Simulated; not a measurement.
# AuMn, r2SCAN0: a self-consistent calculation at fixed positions

Program: an electronic-structure code (development build), plane waves with its own PAW datasets. The cell is a known structure type with other elements put in, at an estimated volume. It was generated, and needn't be a real material.

## Input

Lengths are in Å, energies in eV and positions fractional. Keys for the starting density, mixing and convergence are left out.

```yaml
crystal:
  lattice:
    - [3.182563, 0.0, 0.0]
    - [0.0, 3.182563, 0.0]
    - [0.0, 0.0, 3.182563]
  atoms:
    - { symbol: Au, position: [0.0, 0.0, 0.0], spin: 0.0 }
    - { symbol: Mn, position: [0.5, 0.5, 0.5], spin: 4.5 }
kpoints:
  mp_grid: { grid: [3, 3, 3], shift: [0, 0, 0] }
magnetization:
  spin_polarized: true
scf:
  occupations: { method: gaussian, width: 0.0779 }
hamiltonian:
  pseudopotentials: { kind: paw }
  xc: r2scan0
basis:
  ecutwfc: 500
```

## Result

The hybrid ran on the mesh above. Its free energy and density were then corrected to a 6×6×6 mesh, by adding the change that an r2SCAN run showed between the two meshes.

- Free energy: -17063.9085 eV per cell, -8531.9542 eV per atom (its zero depends on the PAW datasets)
- Valence electrons: 34
- Spin: collinear
- Total spin moment of the cell: about 4.8 μB

Electrons near each atom are the smooth valence density's integral over a sphere (radii in Å: Au 1.40, Mn 1.40). The spheres may overlap, only waves up to 11 Å⁻¹ are summed, and the values aren't ionic charges. The spin moments are the program's own, from other spheres that don't overlap.

| Atom | Electrons | Spin moment, μB |
|---|---|---|
| Au 1 | 18.06 | 0.07 |
| Mn 2 | 14.07 | 4.40 |

Long-wave Fourier components of the smooth valence density, as its integral over the cell times exp(-iG·r), in electrons:

| h k l | d, Å | Re | Im |
|---|---|---|---|
| 0 0 1 | 3.183 | 1.69 | 0.00 |
| 0 1 0 | 3.183 | 1.74 | 0.00 |
| 1 0 0 | 3.183 | 1.69 | 0.00 |
| 0 1 1 | 2.250 | 16.8 | 0.00 |
| 0 1 -1 | 2.250 | 16.8 | 0.00 |
| 1 0 1 | 2.250 | 16.8 | 0.00 |
| 1 0 -1 | 2.250 | 16.8 | 0.00 |
| 1 1 0 | 2.250 | 16.8 | 0.00 |
| 1 -1 0 | 2.250 | 16.8 | 0.00 |
| 1 1 1 | 1.837 | -0.89 | 0.00 |
| 1 1 -1 | 1.837 | -0.89 | 0.00 |
| 1 -1 1 | 1.837 | -0.89 | 0.00 |
| 1 -1 -1 | 1.837 | -0.89 | 0.00 |
| 0 0 2 | 1.591 | 10.2 | 0.00 |

This state isn't known to be the ground state.
